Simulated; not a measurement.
# In4Hg4, PBE: a self-consistent calculation at fixed positions

Program: an electronic-structure code (development build), plane waves with its own PAW datasets. The cell is strained, with displaced atoms. It was generated, and needn't be a real material.

## Input

Lengths are in Å, energies in eV and positions fractional. Keys for the starting density, mixing and convergence are left out.

```yaml
crystal:
  lattice:
    - [3.625102, 2.180842, -4.476894]
    - [-3.60652, 6.51692, 0.003131]
    - [1.805689, 1.089749, 4.470917]
  atoms:
    - { symbol: In, position: [0.954782, 0.280829, 0.531118] }
    - { symbol: In, position: [0.988102, 0.76767, 0.522155] }
    - { symbol: In, position: [0.529984, 0.507592, 0.02311] }
    - { symbol: In, position: [0.546101, 0.999421, 0.043301] }
    - { symbol: Hg, position: [0.019233, 0.030543, 0.080612] }
    - { symbol: Hg, position: [0.00121, 0.509079, 0.971022] }
    - { symbol: Hg, position: [0.507333, 0.750748, 0.448845] }
    - { symbol: Hg, position: [0.523725, 0.298146, 0.518202] }
kpoints:
  mp_grid: { grid: [3, 3, 4], shift: [0.5, 0.0, 0.0] }
magnetization:
  spin_polarized: false
scf:
  occupations: { method: fermi_dirac }
  lower_state_search: "off"
hamiltonian:
  pseudopotentials: { kind: paw }
  xc: pbe
basis:
  ecutwfc: 420
```

## Result

- Free energy: -77644.3514 eV per cell, -9705.5439 eV per atom (its zero depends on the PAW datasets)
- Energy extrapolated to zero smearing: -77644.3038 eV per cell
- Valence electrons: 132
- k-points at the start of the run: 19
- Spin: not polarised

Electrons near each atom are the smooth valence density's integral over a sphere (radii in Å: In 1.40, Hg 1.40). The spheres may overlap, only waves up to 11 Å⁻¹ are summed, and the values aren't ionic charges.

| Atom | Electrons |
|---|---|
| In 1 | 11.46 |
| In 2 | 11.37 |
| In 3 | 11.41 |
| In 4 | 11.37 |
| Hg 5 | 18.56 |
| Hg 6 | 18.61 |
| Hg 7 | 18.61 |
| Hg 8 | 18.63 |

Long-wave Fourier components of the smooth valence density, as its integral over the cell times exp(-iG·r), in electrons:

| h k l | d, Å | Re | Im |
|---|---|---|---|
| 0 1 0 | 7.443 | -6.62 | -0.88 |
| 1 0 0 | 5.733 | 0.28 | 10.1 |
| 1 1 0 | 4.616 | 6.87 | -5.00 |
| 0 0 1 | 4.602 | -1.53 | -8.94 |
| 1 0 -1 | 4.473 | 23.2 | -9.30 |
| 1 -1 0 | 4.472 | 0.69 | 1.05 |
| 0 1 1 | 3.963 | 8.44 | -13.2 |
| 0 1 -1 | 3.868 | -2.35 | 10.2 |
| 1 -1 -1 | 3.835 | -8.67 | 12.2 |
| 1 1 -1 | 3.832 | -0.97 | 5.29 |
| 0 2 0 | 3.722 | 2.27 | 5.82 |
| 1 2 0 | 3.169 | 16.1 | -11.2 |
| 1 0 1 | 3.082 | 18.4 | 1.32 |
| 1 -2 0 | 3.076 | 20.8 | 5.73 |

This state isn't known to be the ground state.
